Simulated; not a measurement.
# Se8Hg2Sn2Ag4S, r2SCAN: a self-consistent calculation at fixed positions

Program: an electronic-structure code (development build), plane waves with its own PAW datasets. The cell is a crystal's, with a point defect. It was generated, and needn't be a real material.

## Input

Lengths are in Å, energies in eV and positions fractional. Keys for the starting density, mixing and convergence are left out.

```yaml
crystal:
  lattice:
    - [8.608077, 0.047296, 0.041589]
    - [0.04103, 7.418497, -0.017963]
    - [0.034359, -0.017107, 6.97976]
  atoms:
    - { symbol: Se, position: [0.00151, 0.63469, 0.149267] }
    - { symbol: Se, position: [0.498492, 0.365108, 0.643833] }
    - { symbol: Hg, position: [0.99789, 0.641494, 0.52165] }
    - { symbol: Hg, position: [0.495316, 0.36349, 0.030406] }
    - { symbol: Se, position: [0.257112, 0.180487, 0.12914] }
    - { symbol: Se, position: [0.242244, 0.814894, 0.637924] }
    - { symbol: Se, position: [0.738614, 0.180904, 0.127456] }
    - { symbol: Se, position: [0.758267, 0.817642, 0.624578] }
    - { symbol: Sn, position: [0.997266, 0.339042, 0.02826] }
    - { symbol: Sn, position: [0.496413, 0.662966, 0.530525] }
    - { symbol: Ag, position: [0.249927, 0.157955, 0.491509] }
    - { symbol: Ag, position: [0.25445, 0.839997, 0.001235] }
    - { symbol: Ag, position: [0.744164, 0.16871, 0.498608] }
    - { symbol: Ag, position: [0.756076, 0.838112, 0.000222] }
    - { symbol: Se, position: [0.992889, 0.324773, 0.66401] }
    - { symbol: Se, position: [0.494087, 0.68259, 0.163401] }
    - { symbol: S, position: [0.013886, 0.949749, 0.309224] }
kpoints:
  mp_grid: { grid: [2, 3, 3], shift: [0.0, 0.0, 0.0] }
magnetization:
  spin_polarized: false
scf:
  occupations: { method: tetrahedron }
  lower_state_search: "off"
hamiltonian:
  pseudopotentials: { kind: paw }
  xc: r2scan
basis:
  ecutwfc: 500
```

## Result

- Free energy: -114880.2496 eV per cell, -6757.6617 eV per atom (its zero depends on the PAW datasets)
- Valence electrons: 278
- k-points at the start of the run: 10
- Spin: not polarised

Electrons near each atom are the smooth valence density's integral over a sphere (radii in Å: Se 1.40, Hg 1.40, Sn 1.40, Ag 1.40, S 1.32). The spheres may overlap, only waves up to 11 Å⁻¹ are summed, and the values aren't ionic charges.

| Atom | Electrons |
|---|---|
| Se 1 | 15.22 |
| Se 2 | 15.17 |
| Hg 3 | 18.73 |
| Hg 4 | 18.69 |
| Se 5 | 15.09 |
| Se 6 | 15.11 |
| Se 7 | 15.09 |
| Se 8 | 15.08 |
| Sn 9 | 12.36 |
| Sn 10 | 12.35 |
| Ag 11 | 17.97 |
| Ag 12 | 18.03 |
| Ag 13 | 17.99 |
| Ag 14 | 17.97 |
| Se 15 | 15.10 |
| Se 16 | 15.12 |
| S 17 | 5.12 |

Long-wave Fourier components of the smooth valence density, as its integral over the cell times exp(-iG·r), in electrons:

| h k l | d, Å | Re | Im |
|---|---|---|---|
| 1 0 0 | 8.607 | 4.70 | -1.02 |
| 0 1 0 | 7.418 | -2.65 | 2.32 |
| 0 0 1 | 6.979 | -1.92 | -6.76 |
| 1 1 0 | 5.650 | 5.49 | 6.37 |
| 1 -1 0 | 5.589 | 2.24 | -8.36 |
| 1 0 1 | 5.447 | -13.3 | -0.55 |
| 1 0 -1 | 5.395 | -10.1 | -2.44 |
| 0 1 -1 | 5.096 | 5.21 | 6.64 |
| 0 1 1 | 5.071 | -6.32 | -2.46 |
| 1 1 1 | 4.397 | 4.33 | 0.62 |
| 1 1 -1 | 4.386 | 0.75 | -1.90 |
| 1 -1 1 | 4.384 | 0.46 | 1.25 |
| 1 -1 -1 | 4.341 | 4.90 | 3.40 |
| 2 0 0 | 4.304 | -5.69 | 3.85 |

This state isn't known to be the ground state.
